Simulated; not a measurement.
# K2Al2Si2O8, a composed functional: a self-consistent calculation at fixed positions

Program: an electronic-structure code (development build), plane waves with its own PAW datasets. The cell is disordered. It was generated, and needn't be a real material.

## Input

Lengths are in Å, energies in eV and positions fractional. Keys for the starting density, mixing and convergence are left out.

```yaml
crystal:
  lattice:
    - [6.29827, -0.255433, 0.446696]
    - [-0.078652, 5.84184, -0.778504]
    - [-0.358479, 0.894124, 5.541906]
  atoms:
    - { symbol: K, position: [0.137769, 0.371112, 0.920835] }
    - { symbol: K, position: [0.320209, 0.023103, 0.434702] }
    - { symbol: Al, position: [0.633927, 0.78674, 0.091091] }
    - { symbol: Al, position: [0.781711, 0.139696, 0.612174] }
    - { symbol: Si, position: [0.234807, 0.521877, 0.416493] }
    - { symbol: Si, position: [0.611806, 0.455608, 0.384473] }
    - { symbol: O, position: [0.710398, 0.50546, 0.748238] }
    - { symbol: O, position: [0.99489, 0.797386, 0.04792] }
    - { symbol: O, position: [0.323512, 0.816673, 0.899651] }
    - { symbol: O, position: [0.472792, 0.093607, 0.972296] }
    - { symbol: O, position: [0.90556, 0.834764, 0.448699] }
    - { symbol: O, position: [0.918886, 0.093892, 0.253555] }
    - { symbol: O, position: [0.924377, 0.573596, 0.278465] }
    - { symbol: O, position: [0.83804, 0.79746, 0.768382] }
kpoints:
  mp_grid: { grid: [3, 3, 3], shift: [0.0, 0.5, 0.0] }
magnetization:
  spin_polarized: false
scf:
  occupations: { method: fermi_dirac, width: 0.0209 }
  lower_state_search: "off"
hamiltonian:
  pseudopotentials: { kind: paw }
  xc: { exchange: { rpw86: 0.57, pbe: 0.43 }, correlation: lyp }
basis:
  ecutwfc: 420
```

## Result

- Free energy: -10024.2251 eV per cell, -716.0161 eV per atom (its zero depends on the PAW datasets)
- Energy extrapolated to zero smearing: -10024.2189 eV per cell
- Valence electrons: 80
- k-points at the start of the run: 14
- Spin: not polarised

Electrons near each atom are the smooth valence density's integral over a sphere (radii in Å: K 1.40, Al 1.40, Si 1.40, O 0.95). The spheres may overlap, only waves up to 11 Å⁻¹ are summed, and the values aren't ionic charges.

| Atom | Electrons |
|---|---|
| K 1 | 7.91 |
| K 2 | 7.95 |
| Al 3 | 1.84 |
| Al 4 | 1.87 |
| Si 5 | 2.98 |
| Si 6 | 3.25 |
| O 7 | 5.43 |
| O 8 | 5.33 |
| O 9 | 5.35 |
| O 10 | 5.38 |
| O 11 | 5.39 |
| O 12 | 5.40 |
| O 13 | 5.48 |
| O 14 | 5.40 |

Long-wave Fourier components of the smooth valence density, as the integral over the cell of the density times exp(-iG·r), in electrons:

| h k l | d, Å | Re | Im |
|---|---|---|---|
| 1 0 0 | 6.307 | 12.4 | 2.44 |
| 0 1 0 | 5.880 | 5.41 | 10.4 |
| 0 0 1 | 5.623 | 5.09 | -1.47 |
| 1 -1 0 | 4.442 | 2.43 | -14.0 |
| 1 0 1 | 4.200 | -1.23 | -13.7 |
| 1 0 -1 | 4.194 | 0.81 | 2.58 |
| 1 1 0 | 4.172 | -10.3 | 2.56 |
| 0 1 1 | 4.122 | -3.50 | -4.65 |
| 0 1 -1 | 4.008 | 1.53 | 5.04 |
| 1 -1 -1 | 3.521 | -6.42 | 3.68 |
| 1 -1 1 | 3.452 | -6.58 | 5.83 |
| 1 1 1 | 3.385 | -0.98 | -0.44 |
| 1 1 -1 | 3.317 | -7.05 | 5.48 |
| 2 0 0 | 3.153 | 1.14 | 16.1 |

This state isn't known to be the ground state.
